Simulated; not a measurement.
# Ge2PrNi2, PBE: a self-consistent calculation at fixed positions

Program: an electronic-structure code (development build), plane waves with its own PAW datasets. The cell is a known structure type with other elements put in, then strained and with its atoms displaced. It was generated, and needn't be a real material.

## Input

Lengths are in Å, energies in eV and positions fractional. Keys for the starting density, mixing and convergence are left out.

```yaml
crystal:
  lattice:
    - [-0.021425, 4.219604, 0.04098]
    - [4.117253, -0.021425, -0.066876]
    - [2.132093, 2.047506, -5.371567]
  atoms:
    - { symbol: Ge, position: [0.433019, 0.340715, 0.232219] }
    - { symbol: Ge, position: [0.688347, 0.655963, 0.70441] }
    - { symbol: Pr, position: [0.001273, 0.985495, 0.014975] }
    - { symbol: Ni, position: [0.760494, 0.230699, 0.449487] }
    - { symbol: Ni, position: [0.240899, 0.79218, 0.496107] }
kpoints:
  mp_grid: { grid: [5, 5, 4], shift: [0.0, 0.5, 0.5] }
magnetization:
  spin_polarized: false
scf:
  occupations: { method: fermi_dirac }
  lower_state_search: "off"
hamiltonian:
  pseudopotentials: { kind: paw }
  xc: pbe
basis:
  ecutwfc: 420
```

## Result

- Free energy: -27205.6119 eV per cell, -5441.1224 eV per atom (its zero depends on the PAW datasets)
- Energy extrapolated to zero smearing: -27205.3493 eV per cell
- Valence electrons: 77
- k-points at the start of the run: 50
- Spin: not polarised

Electrons near each atom are the smooth valence density's integral over a sphere (radii in Å: Ge 1.40, Pr 1.40, Ni 1.38). The spheres may overlap, only waves up to 11 Å⁻¹ are summed, and the values aren't ionic charges.

| Atom | Electrons |
|---|---|
| Ge 1 | 13.30 |
| Ge 2 | 13.15 |
| Pr 3 | 10.37 |
| Ni 4 | 17.82 |
| Ni 5 | 17.80 |

Long-wave Fourier components of the smooth valence density, as its integral over the cell times exp(-iG·r), in electrons:

| h k l | d, Å | Re | Im |
|---|---|---|---|
| 0 0 1 | 5.356 | -24.4 | -6.86 |
| 1 0 0 | 3.951 | -4.74 | 5.68 |
| 1 0 1 | 3.900 | -4.11 | 2.29 |
| 0 1 1 | 3.883 | -19.4 | -4.62 |
| 0 1 0 | 3.801 | 1.19 | 0.12 |
| 1 -1 0 | 2.961 | -3.36 | -9.55 |
| 1 1 1 | 2.932 | -1.85 | -5.78 |
| 1 0 -1 | 2.752 | 11.5 | -6.45 |
| 0 1 2 | 2.740 | 28.1 | 7.76 |
| 1 0 2 | 2.700 | 13.7 | -2.67 |
| 0 0 2 | 2.678 | 11.2 | 0.41 |
| 0 1 -1 | 2.655 | 18.8 | -1.81 |
| 1 -1 -1 | 2.632 | 29.2 | -3.39 |
| 1 1 2 | 2.582 | 27.2 | 5.62 |

This state isn't known to be the ground state.
